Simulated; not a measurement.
# Au5Rh, PBE0: a self-consistent calculation at fixed positions

Program: an electronic-structure code (development build), plane waves with its own PAW datasets. The cell is a known structure type with other elements put in, at an estimated volume. It was generated, and needn't be a real material.

## Input

Lengths are in Å, energies in eV and positions fractional. Keys for the starting density, mixing and convergence are left out.

```yaml
crystal:
  lattice:
    - [5.448575, 0.0, 0.0]
    - [-2.724288, 4.718605, 0.0]
    - [0.0, 0.0, 4.202683]
  atoms:
    - { symbol: Au, position: [0.3333, 0.6667, 0.0] }
    - { symbol: Au, position: [0.6666, 0.3333, 0.0] }
    - { symbol: Rh, position: [0.0, 0.0, 0.0] }
    - { symbol: Au, position: [0.5, 0.0, 0.5] }
    - { symbol: Au, position: [0.5, 0.5, 0.5] }
    - { symbol: Au, position: [0.0, 0.5, 0.5] }
kpoints:
  mp_grid: { grid: [2, 2, 3], shift: [0, 0, 0] }
magnetization:
  spin_polarized: false
scf:
  occupations: { method: fermi_dirac, width: 0.1142 }
hamiltonian:
  pseudopotentials: { kind: paw }
  xc: pbe0
basis:
  ecutwfc: 420
```

## Result

The hybrid ran on the mesh above. Its free energy and density were then corrected to a 4×4×4 mesh, by adding the change that a PBE run showed between the two meshes.

- Free energy: -72147.3418 eV per cell, -12024.5570 eV per atom (its zero depends on the PAW datasets)
- Valence electrons: 112
- k-points at the start of the run: 6
- Spin: not polarised

Electrons near each atom are the smooth valence density's integral over a sphere (radii in Å: Au 1.40, Rh 1.40). The spheres may overlap, only waves up to 11 Å⁻¹ are summed, and the values aren't ionic charges.

| Atom | Electrons |
|---|---|
| Au 1 | 18.13 |
| Au 2 | 18.13 |
| Rh 3 | 15.78 |
| Au 4 | 18.12 |
| Au 5 | 18.12 |
| Au 6 | 18.12 |

Long-wave Fourier components of the smooth valence density, as its integral over the cell times exp(-iG·r), in electrons:

| h k l | d, Å | Re | Im |
|---|---|---|---|
| 0 1 0 | 4.719 | -16.9 | 0.00 |
| 1 0 0 | 4.719 | -16.9 | 0.00 |
| 1 -1 0 | 4.719 | -16.9 | 0.00 |
| 0 0 1 | 4.203 | -1.35 | 0.00 |
| 0 1 1 | 3.138 | 11.1 | 0.00 |
| 0 1 -1 | 3.138 | 11.1 | 0.00 |
| 1 0 1 | 3.138 | 11.1 | 0.00 |
| 1 0 -1 | 3.138 | 11.1 | 0.00 |
| 1 -1 1 | 3.138 | 11.1 | 0.00 |
| 1 -1 -1 | 3.138 | 11.1 | 0.00 |
| 1 1 0 | 2.724 | 20.5 | 0.01 |
| 1 -2 0 | 2.724 | 20.5 | 0.01 |
| 2 -1 0 | 2.724 | 20.5 | 0.01 |
| 0 2 0 | 2.359 | 26.5 | 0.00 |

This state isn't known to be the ground state.
